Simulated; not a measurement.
# O8Dy2Mo2, PBEsol: a self-consistent calculation at fixed positions

Program: an electronic-structure code (development build), plane waves with its own PAW datasets. The cell is a known structure type with other elements put in, at an estimated volume. It was generated, and needn't be a real material.

## Input

Lengths are in Å, energies in eV and positions fractional. Keys for the starting density, mixing and convergence are left out.

```yaml
crystal:
  lattice:
    - [-3.636943, 3.607028, 3.178078]
    - [3.636943, -3.607028, 3.178078]
    - [3.636943, 3.607028, -3.178078]
  atoms:
    - { symbol: O, position: [0.785, 0.34, 0.055] }
    - { symbol: O, position: [0.785, 0.73, 0.445] }
    - { symbol: O, position: [0.215, 0.27, 0.555] }
    - { symbol: O, position: [0.215, 0.66, 0.945] }
    - { symbol: Dy, position: [0.125, 0.875, 0.25] }
    - { symbol: Dy, position: [0.875, 0.125, 0.75] }
    - { symbol: O, position: [0.634, 0.188, 0.446] }
    - { symbol: O, position: [0.242, 0.188, 0.054] }
    - { symbol: O, position: [0.366, 0.812, 0.554] }
    - { symbol: O, position: [0.758, 0.812, 0.946] }
    - { symbol: Mo, position: [0.625, 0.375, 0.25] }
    - { symbol: Mo, position: [0.375, 0.625, 0.75] }
kpoints:
  mp_grid: { grid: [4, 4, 4], shift: [0.0, 0.0, 0.0] }
magnetization:
  spin_polarized: false
scf:
  occupations: { method: tetrahedron }
  lower_state_search: "off"
hamiltonian:
  pseudopotentials: { kind: paw }
  xc: pbesol
basis:
  ecutwfc: 420
```

## Result

- Free energy: -35276.5582 eV per cell, -2939.7132 eV per atom (its zero depends on the PAW datasets)
- Valence electrons: 116
- k-points at the start of the run: 18
- Spin: not polarised

Electrons near each atom are the smooth valence density's integral over a sphere (radii in Å: O 0.95, Dy 1.40, Mo 1.40). The spheres may overlap, only waves up to 11 Å⁻¹ are summed, and the values aren't ionic charges.

| Atom | Electrons |
|---|---|
| O 1 | 5.77 |
| O 2 | 5.77 |
| O 3 | 5.77 |
| O 4 | 5.77 |
| Dy 5 | 18.07 |
| Dy 6 | 18.07 |
| O 7 | 5.71 |
| O 8 | 5.71 |
| O 9 | 5.71 |
| O 10 | 5.71 |
| Mo 11 | 14.30 |
| Mo 12 | 14.30 |

Long-wave Fourier components of the smooth valence density, as its integral over the cell times exp(-iG·r), in electrons:

| h k l | d, Å | Re | Im |
|---|---|---|---|
| 0 1 0 | 4.786 | 9.09 | 0.00 |
| 1 0 -1 | 4.786 | 9.09 | 0.00 |
| 0 1 -1 | 4.769 | -6.00 | 0.00 |
| 1 0 0 | 4.769 | 6.00 | 0.00 |
| 1 -1 -1 | 3.637 | 50.9 | 0.00 |
| 1 -1 1 | 3.607 | -50.3 | 0.00 |
| 1 1 -1 | 3.178 | 3.51 | 0.00 |
| 0 1 1 | 2.892 | -1.13 | 0.00 |
| 1 0 -2 | 2.892 | 1.13 | 0.00 |
| 1 -2 0 | 2.892 | 1.13 | 0.00 |
| 2 -1 -1 | 2.892 | -1.13 | 0.00 |
| 0 1 -2 | 2.881 | 3.77 | 0.00 |
| 1 0 1 | 2.881 | 3.77 | 0.00 |
| 1 -2 1 | 2.881 | 3.77 | 0.00 |

This state isn't known to be the ground state.
